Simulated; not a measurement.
# S4Cu2W, PBE: a self-consistent calculation at fixed positions

Program: an electronic-structure code (development build), plane waves with its own PAW datasets. The cell is a crystal's, with a point defect. It was generated, and needn't be a real material.

## Input

Lengths are in Å, energies in eV and positions fractional. Keys for the starting density, mixing and convergence are left out.

```yaml
crystal:
  lattice:
    - [-0.005763, 5.558175, 0.072196]
    - [5.503063, -0.005763, 0.012748]
    - [2.736862, 2.709446, -5.034841]
  atoms:
    - { symbol: S, position: [0.999794, 0.000377, 0.002081] }
    - { symbol: Cu, position: [0.000906, 0.496834, 0.002792] }
    - { symbol: Cu, position: [0.496597, 0.996399, 0.011988] }
    - { symbol: S, position: [0.35933, 0.356282, 0.761414] }
    - { symbol: S, position: [0.648412, 0.122807, 0.233828] }
    - { symbol: W, position: [0.886274, 0.878273, 0.76043] }
    - { symbol: S, position: [0.116372, 0.638946, 0.239533] }
kpoints:
  mp_grid: { grid: [4, 4, 4], shift: [0.0, 0.5, 0.0] }
magnetization:
  spin_polarized: false
scf:
  occupations: { method: fermi_dirac }
  lower_state_search: "off"
hamiltonian:
  pseudopotentials: { kind: paw }
  xc: pbe
basis:
  ecutwfc: 420
```

## Result

- Free energy: -27235.8543 eV per cell, -3890.8363 eV per atom (its zero depends on the PAW datasets)
- Energy extrapolated to zero smearing: -27235.7075 eV per cell
- Valence electrons: 76
- k-points at the start of the run: 32
- Spin: not polarised

Electrons near each atom are the smooth valence density's integral over a sphere (radii in Å: S 1.32, Cu 1.40, W 1.40). The spheres may overlap, only waves up to 11 Å⁻¹ are summed, and the values aren't ionic charges.

| Atom | Electrons |
|---|---|
| S 1 | 5.74 |
| Cu 2 | 18.99 |
| Cu 3 | 18.88 |
| S 4 | 5.29 |
| S 5 | 5.34 |
| W 6 | 12.41 |
| S 7 | 5.32 |

Long-wave Fourier components of the smooth valence density, as its integral over the cell times exp(-iG·r), in electrons:

| h k l | d, Å | Re | Im |
|---|---|---|---|
| 0 0 1 | 5.076 | 40.3 | 4.81 |
| 1 0 0 | 4.929 | 10.1 | 3.77 |
| 0 1 0 | 4.848 | 9.41 | 4.29 |
| 0 1 1 | 4.829 | 1.18 | 3.93 |
| 1 0 1 | 4.822 | 1.66 | 5.56 |
| 1 -1 0 | 3.914 | -22.8 | -0.03 |
| 1 1 1 | 3.906 | -33.9 | 1.61 |
| 1 1 0 | 3.128 | -26.3 | 15.1 |
| 1 -1 -1 | 3.123 | -26.9 | -16.6 |
| 1 -1 1 | 3.077 | -25.8 | 17.1 |
| 1 1 2 | 3.063 | -27.9 | -13.2 |
| 1 0 -1 | 2.924 | 5.06 | -4.31 |
| 0 1 -1 | 2.889 | 5.36 | -2.32 |
| 0 1 2 | 2.877 | -2.24 | -4.21 |

This state isn't known to be the ground state.
